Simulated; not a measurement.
# Cl6Mo2, PBE with spin-orbit coupling: a self-consistent calculation at fixed positions

Program: an electronic-structure code (development build), plane waves with its own PAW datasets. The cell is a known structure type with other elements put in, at an estimated volume. It was generated, and needn't be a real material.

## Input

Lengths are in Å, energies in eV and positions fractional. Keys for the starting density, mixing and convergence are left out.

```yaml
crystal:
  lattice:
    - [4.894955, 0.0, 0.0]
    - [0.0, 9.78991, 0.0]
    - [0.0, 0.0, 4.894955]
  atoms:
    - { symbol: Cl, position: [0.5, 0.0, 0.0] }
    - { symbol: Cl, position: [0.5, 0.5, 0.0] }
    - { symbol: Cl, position: [0.0, 0.25, 0.0] }
    - { symbol: Cl, position: [0.0, 0.75, 0.0] }
    - { symbol: Cl, position: [0.0, 0.0, 0.5] }
    - { symbol: Cl, position: [0.0, 0.5, 0.5] }
    - { symbol: Mo, position: [0.0, 0.0, 0.0], spin: 2, spin_axis: [0.0, 0.0, 1.0] }
    - { symbol: Mo, position: [0.0, 0.5, 0.0], spin: -2, spin_axis: [0.0, 0.0, 1.0] }
kpoints:
  mp_grid: { grid: [4, 2, 4], shift: [0.5, 0.0, 0.5] }
magnetization:
  noncollinear: true
  spin_orbit: true
scf:
  occupations: { method: gaussian, width: 0.2538 }
hamiltonian:
  pseudopotentials: { kind: paw_fr }
  xc: pbe
basis:
  ecutwfc: 420
```

## Result

- Free energy: -16396.1296 eV per cell, -2049.5162 eV per atom (its zero depends on the PAW datasets)
- Energy extrapolated to zero smearing: -16396.0759 eV per cell
- Valence electrons: 70
- k-points at the start of the run: 8
- Spin: spinor wavefunctions
- Total spin moment of the cell: about (0.0, 0.0, 0.0) μB

Electrons near each atom are the smooth valence density's integral over a sphere (radii in Å: Cl 1.28, Mo 1.40). The spheres may overlap, only waves up to 11 Å⁻¹ are summed, and the values aren't ionic charges. The spin moments are the program's own, under a smooth weight round each atom that overlaps its neighbours', so an atom can show some of a neighbour's spin and they needn't add up to the total.

| Atom | Electrons | Spin moment (x, y, z), μB |
|---|---|---|
| Cl 1 | 6.28 | 0.00, 0.00, 0.13 |
| Cl 2 | 6.28 | 0.00, 0.00, -0.13 |
| Cl 3 | 6.27 | 0.00, 0.00, 0.00 |
| Cl 4 | 6.27 | 0.00, 0.00, 0.00 |
| Cl 5 | 6.28 | 0.00, 0.00, 0.13 |
| Cl 6 | 6.28 | 0.00, 0.00, -0.13 |
| Mo 7 | 12.42 | 0.00, 0.00, 1.79 |
| Mo 8 | 12.42 | 0.00, 0.00, -1.79 |

Long-wave Fourier components of the smooth valence density, as the integral over the cell of the density times exp(-iG·r), in electrons:

| h k l | d, Å | Re | Im |
|---|---|---|---|
| 0 0 1 | 4.895 | 32.0 | 0.00 |
| 0 2 0 | 4.895 | 32.1 | 0.00 |
| 1 0 0 | 4.895 | 32.0 | 0.00 |
| 0 2 1 | 3.461 | 8.90 | 0.00 |
| 0 2 -1 | 3.461 | 8.90 | 0.00 |
| 1 0 1 | 3.461 | 8.88 | 0.00 |
| 1 0 -1 | 3.461 | 8.88 | 0.00 |
| 1 2 0 | 3.461 | 8.90 | 0.00 |
| 1 -2 0 | 3.461 | 8.90 | 0.00 |
| 1 2 1 | 2.826 | -4.73 | 0.00 |
| 1 2 -1 | 2.826 | -4.73 | 0.00 |
| 1 -2 1 | 2.826 | -4.73 | 0.00 |
| 1 -2 -1 | 2.826 | -4.73 | 0.00 |
| 0 0 2 | 2.447 | 26.8 | 0.00 |

This state isn't known to be the ground state.
